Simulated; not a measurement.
# Ba4Zn2P4, PBE: a self-consistent calculation at fixed positions

Program: an electronic-structure code (development build), plane waves with its own PAW datasets. The cell is strained, with displaced atoms. It was generated, and needn't be a real material.

## Input

Lengths are in Å, energies in eV and positions fractional. Keys for the starting density, mixing and convergence are left out.

```yaml
crystal:
  lattice:
    - [0.00371, -0.037112, 6.408459]
    - [6.845752, -0.047157, 0.003925]
    - [3.375274, 6.683439, -3.240361]
  atoms:
    - { symbol: Ba, position: [0.378402, 0.82802, 0.725917] }
    - { symbol: Ba, position: [0.648872, 0.165785, 0.283805] }
    - { symbol: Ba, position: [0.150267, 0.527641, 0.290578] }
    - { symbol: Ba, position: [0.853784, 0.432602, 0.726648] }
    - { symbol: Zn, position: [0.265539, 0.996152, 0.02756] }
    - { symbol: Zn, position: [0.748891, 0.990342, 0.000196] }
    - { symbol: P, position: [0.113817, 0.107363, 0.214221] }
    - { symbol: P, position: [0.879561, 0.914727, 0.775954] }
    - { symbol: P, position: [0.386235, 0.304073, 0.795553] }
    - { symbol: P, position: [0.596535, 0.684015, 0.216605] }
kpoints:
  mp_grid: { grid: [3, 3, 3], shift: [0.5, 0.5, 0.5] }
magnetization:
  spin_polarized: false
scf:
  occupations: { method: fermi_dirac, width: 0.1295 }
  lower_state_search: "off"
hamiltonian:
  pseudopotentials: { kind: paw }
  xc: pbe
basis:
  ecutwfc: 420
```

## Result

- Free energy: -33468.0533 eV per cell, -3346.8053 eV per atom (its zero depends on the PAW datasets)
- Energy extrapolated to zero smearing: -33468.0464 eV per cell
- Valence electrons: 84
- k-points at the start of the run: 14
- Spin: not polarised

Electrons near each atom are the smooth valence density's integral over a sphere (radii in Å: Ba 1.40, Zn 1.40, P 1.39). The spheres may overlap, only waves up to 11 Å⁻¹ are summed, and the values aren't ionic charges.

| Atom | Electrons |
|---|---|
| Ba 1 | 7.38 |
| Ba 2 | 7.39 |
| Ba 3 | 7.36 |
| Ba 4 | 7.38 |
| Zn 5 | 11.33 |
| Zn 6 | 11.26 |
| P 7 | 4.44 |
| P 8 | 4.39 |
| P 9 | 4.42 |
| P 10 | 4.42 |

Long-wave Fourier components of the smooth valence density, as its integral over the cell times exp(-iG·r), in electrons:

| h k l | d, Å | Re | Im |
|---|---|---|---|
| 0 0 1 | 6.688 | 19.8 | -1.64 |
| 0 1 0 | 6.128 | 18.6 | -1.30 |
| 0 1 1 | 6.060 | 17.9 | -0.19 |
| 1 0 -1 | 5.805 | 1.55 | 0.25 |
| 1 0 0 | 5.753 | -2.39 | 0.55 |
| 1 1 0 | 4.681 | -1.80 | -0.96 |
| 1 -1 -1 | 4.676 | 0.91 | 0.13 |
| 1 1 -1 | 3.867 | -7.35 | -0.82 |
| 1 -1 0 | 3.834 | -7.66 | 2.77 |
| 1 -1 -2 | 3.830 | 9.88 | -1.11 |
| 1 1 1 | 3.803 | 4.51 | -0.20 |
| 0 1 -1 | 3.760 | 23.3 | 1.81 |
| 0 1 2 | 3.713 | 22.6 | -2.34 |
| 1 0 -2 | 3.680 | 2.26 | -0.32 |

This state isn't known to be the ground state.
